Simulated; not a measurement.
# Cu2H2, r2SCAN: a self-consistent calculation at fixed positions

Program: an electronic-structure code (development build), plane waves with its own PAW datasets. The cell is strained, with displaced atoms. It was generated, and needn't be a real material.

## Input

Lengths are in Å, energies in eV and positions fractional. Keys for the starting density, mixing and convergence are left out.

```yaml
crystal:
  lattice:
    - [1.458945, 2.53891, -0.009644]
    - [-1.449339, 2.533365, -0.002423]
    - [-0.011516, -0.011112, 4.645179]
  atoms:
    - { symbol: Cu, position: [0.352383, 0.3102, 0.984848] }
    - { symbol: Cu, position: [0.675796, 0.672875, 0.515355] }
    - { symbol: H, position: [0.340562, 0.327267, 0.403242] }
    - { symbol: H, position: [0.670741, 0.675783, 0.890356] }
kpoints:
  mp_grid: { grid: [7, 7, 4], shift: [0.0, 0.5, 0.0] }
magnetization:
  spin_polarized: false
scf:
  occupations: { method: fermi_dirac }
  lower_state_search: "off"
hamiltonian:
  pseudopotentials: { kind: paw }
  xc: r2scan
basis:
  ecutwfc: 500
```

## Result

- Free energy: -13293.7652 eV per cell, -3323.4413 eV per atom (its zero depends on the PAW datasets)
- Energy extrapolated to zero smearing: -13293.7646 eV per cell
- Valence electrons: 40
- k-points at the start of the run: 99
- Spin: not polarised

Electrons near each atom are the smooth valence density's integral over a sphere (radii in Å: Cu 1.40, H 0.66). The spheres may overlap, only waves up to 11 Å⁻¹ are summed, and the values aren't ionic charges.

| Atom | Electrons |
|---|---|
| Cu 1 | 18.58 |
| Cu 2 | 18.62 |
| H 3 | 0.71 |
| H 4 | 0.75 |

Long-wave Fourier components of the smooth valence density, as the integral over the cell of the density times exp(-iG·r), in electrons:

| h k l | d, Å | Re | Im |
|---|---|---|---|
| 0 0 1 | 4.645 | -0.04 | 3.28 |
| 1 1 0 | 2.536 | -15.4 | 0.55 |
| 1 0 0 | 2.527 | -14.6 | 1.26 |
| 0 1 0 | 2.519 | -11.6 | -0.59 |
| 0 0 2 | 2.322 | 25.2 | 1.02 |
| 1 1 -1 | 2.230 | 0.21 | 21.2 |
| 1 0 -1 | 2.226 | -1.16 | -18.8 |
| 1 1 1 | 2.221 | 1.19 | 18.4 |
| 0 1 1 | 2.216 | 0.70 | -22.5 |
| 1 0 1 | 2.214 | -2.46 | -21.3 |
| 0 1 -1 | 2.212 | 1.71 | -20.5 |
| 1 1 -2 | 1.717 | -7.76 | 0.66 |
| 1 0 -2 | 1.716 | -13.6 | 1.47 |
| 0 1 2 | 1.709 | -4.83 | -0.59 |

This state isn't known to be the ground state.
